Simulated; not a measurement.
# LuZn5, PBE: a self-consistent calculation at fixed positions

Program: an electronic-structure code (development build), plane waves with its own PAW datasets. The cell is a known structure type with other elements put in, then strained and with its atoms displaced. It was generated, and needn't be a real material.

## Input

Lengths are in Å, energies in eV and positions fractional. Keys for the starting density, mixing and convergence are left out.

```yaml
crystal:
  lattice:
    - [2.656801, 4.844627, 0.096373]
    - [-2.768949, 4.909375, 0.093936]
    - [0.001908, 0.086034, 4.159132]
  atoms:
    - { symbol: Lu, position: [0.976479, 0.001424, 0.976742] }
    - { symbol: Zn, position: [0.496683, 0.498088, 0.467578] }
    - { symbol: Zn, position: [0.571349, 0.963947, 0.528341] }
    - { symbol: Zn, position: [0.972095, 0.532858, 0.506281] }
    - { symbol: Zn, position: [0.302072, 0.339121, 0.018444] }
    - { symbol: Zn, position: [0.636977, 0.663776, 0.001208] }
kpoints:
  mp_grid: { grid: [4, 4, 4], shift: [0.0, 0.0, 0.0] }
magnetization:
  spin_polarized: false
scf:
  occupations: { method: cold, width: 0.0654 }
  lower_state_search: "off"
hamiltonian:
  pseudopotentials: { kind: paw }
  xc: pbe
basis:
  ecutwfc: 420
```

## Result

- Free energy: -31328.0934 eV per cell, -5221.3489 eV per atom (its zero depends on the PAW datasets)
- Energy extrapolated to zero smearing: -31328.0936 eV per cell
- Valence electrons: 85
- k-points at the start of the run: 36
- Spin: not polarised

Electrons near each atom are the smooth valence density's integral over a sphere (radii in Å: Lu 1.40, Zn 1.40). The spheres may overlap, only waves up to 11 Å⁻¹ are summed, and the values aren't ionic charges.

| Atom | Electrons |
|---|---|
| Lu 1 | 22.69 |
| Zn 2 | 11.28 |
| Zn 3 | 11.39 |
| Zn 4 | 11.44 |
| Zn 5 | 11.29 |
| Zn 6 | 11.43 |

Long-wave Fourier components of the smooth valence density, as its integral over the cell times exp(-iG·r), in electrons:

| h k l | d, Å | Re | Im |
|---|---|---|---|
| 1 1 0 | 4.873 | 1.10 | 4.07 |
| 0 1 0 | 4.788 | -0.06 | 4.20 |
| 1 0 0 | 4.693 | 1.35 | 7.16 |
| 0 0 1 | 4.157 | 10.2 | 1.84 |
| 1 1 1 | 3.227 | 17.8 | -2.03 |
| 0 1 1 | 3.168 | 15.8 | 2.45 |
| 1 0 1 | 3.144 | 14.3 | -0.47 |
| 0 1 -1 | 3.111 | 18.1 | -9.61 |
| 1 1 -1 | 3.102 | 17.3 | -1.16 |
| 1 0 -1 | 3.080 | 18.2 | -7.60 |
| 1 2 0 | 2.816 | 23.9 | 2.62 |
| 2 1 0 | 2.759 | 20.8 | 3.91 |
| 1 -1 0 | 2.712 | 25.8 | 7.78 |
| 2 2 0 | 2.437 | 28.3 | -1.90 |

This state isn't known to be the ground state.
